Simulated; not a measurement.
# Ga4Pd4Gd4, PBE: a self-consistent calculation at fixed positions

Program: an electronic-structure code (development build), plane waves with its own PAW datasets. The cell is a crystal's, with a point defect. It was generated, and needn't be a real material.

## Input

Lengths are in Å, energies in eV and positions fractional. Keys for the starting density, mixing and convergence are left out.

```yaml
crystal:
  lattice:
    - [6.985491, 0.003722, 0.013323]
    - [0.002364, 4.434031, 0.000362]
    - [0.014555, 0.000623, 7.639702]
  atoms:
    - { symbol: Ga, position: [0.293603, 0.219798, 0.394757] }
    - { symbol: Pd, position: [0.21505, 0.753353, 0.879911] }
    - { symbol: Ga, position: [0.764187, 0.253619, 0.099105] }
    - { symbol: Ga, position: [0.701155, 0.733421, 0.567439] }
    - { symbol: Pd, position: [0.209421, 0.262799, 0.061755] }
    - { symbol: Ga, position: [0.304331, 0.723224, 0.603233] }
    - { symbol: Pd, position: [0.696905, 0.22704, 0.393994] }
    - { symbol: Pd, position: [0.784108, 0.743158, 0.920887] }
    - { symbol: Gd, position: [0.006494, 0.216631, 0.679191] }
    - { symbol: Gd, position: [0.503684, 0.799322, 0.211171] }
    - { symbol: Gd, position: [0.480534, 0.231789, 0.809545] }
    - { symbol: Gd, position: [0.999311, 0.744289, 0.303224] }
kpoints:
  mp_grid: { grid: [3, 4, 3], shift: [0.5, 0.5, 0.5] }
magnetization:
  spin_polarized: false
scf:
  occupations: { method: fermi_dirac }
  lower_state_search: "off"
hamiltonian:
  pseudopotentials: { kind: paw }
  xc: pbe
basis:
  ecutwfc: 420
```

## Result

- Free energy: -80332.0486 eV per cell, -6694.3374 eV per atom (its zero depends on the PAW datasets)
- Energy extrapolated to zero smearing: -80330.3976 eV per cell
- Valence electrons: 196
- k-points at the start of the run: 18
- Spin: not polarised

Electrons near each atom are the smooth valence density's integral over a sphere (radii in Å: Ga 1.40, Pd 1.40, Gd 1.40). The spheres may overlap, only waves up to 11 Å⁻¹ are summed, and the values aren't ionic charges.

| Atom | Electrons |
|---|---|
| Ga 1 | 12.17 |
| Pd 2 | 17.58 |
| Ga 3 | 12.31 |
| Ga 4 | 12.16 |
| Pd 5 | 17.39 |
| Ga 6 | 12.42 |
| Pd 7 | 17.53 |
| Pd 8 | 17.30 |
| Gd 9 | 15.90 |
| Gd 10 | 15.99 |
| Gd 11 | 15.95 |
| Gd 12 | 15.89 |

Long-wave Fourier components of the smooth valence density, as its integral over the cell times exp(-iG·r), in electrons:

| h k l | d, Å | Re | Im |
|---|---|---|---|
| 0 0 1 | 7.640 | 6.33 | -0.76 |
| 1 0 0 | 6.985 | -3.87 | -1.98 |
| 1 0 1 | 5.165 | 13.3 | -3.77 |
| 1 0 -1 | 5.146 | -8.59 | -10.1 |
| 0 1 0 | 4.434 | 7.58 | -0.06 |
| 0 1 1 | 3.835 | -7.46 | -1.25 |
| 0 1 -1 | 3.835 | 3.90 | 4.85 |
| 0 0 2 | 3.820 | -1.51 | 12.3 |
| 1 1 0 | 3.745 | -6.19 | 3.24 |
| 1 -1 0 | 3.742 | -1.18 | -2.50 |
| 2 0 0 | 3.493 | -31.9 | -5.64 |
| 1 1 1 | 3.366 | -6.42 | 9.15 |
| 1 -1 1 | 3.363 | 2.57 | 2.37 |
| 1 1 -1 | 3.360 | -11.7 | -3.11 |

This state isn't known to be the ground state.
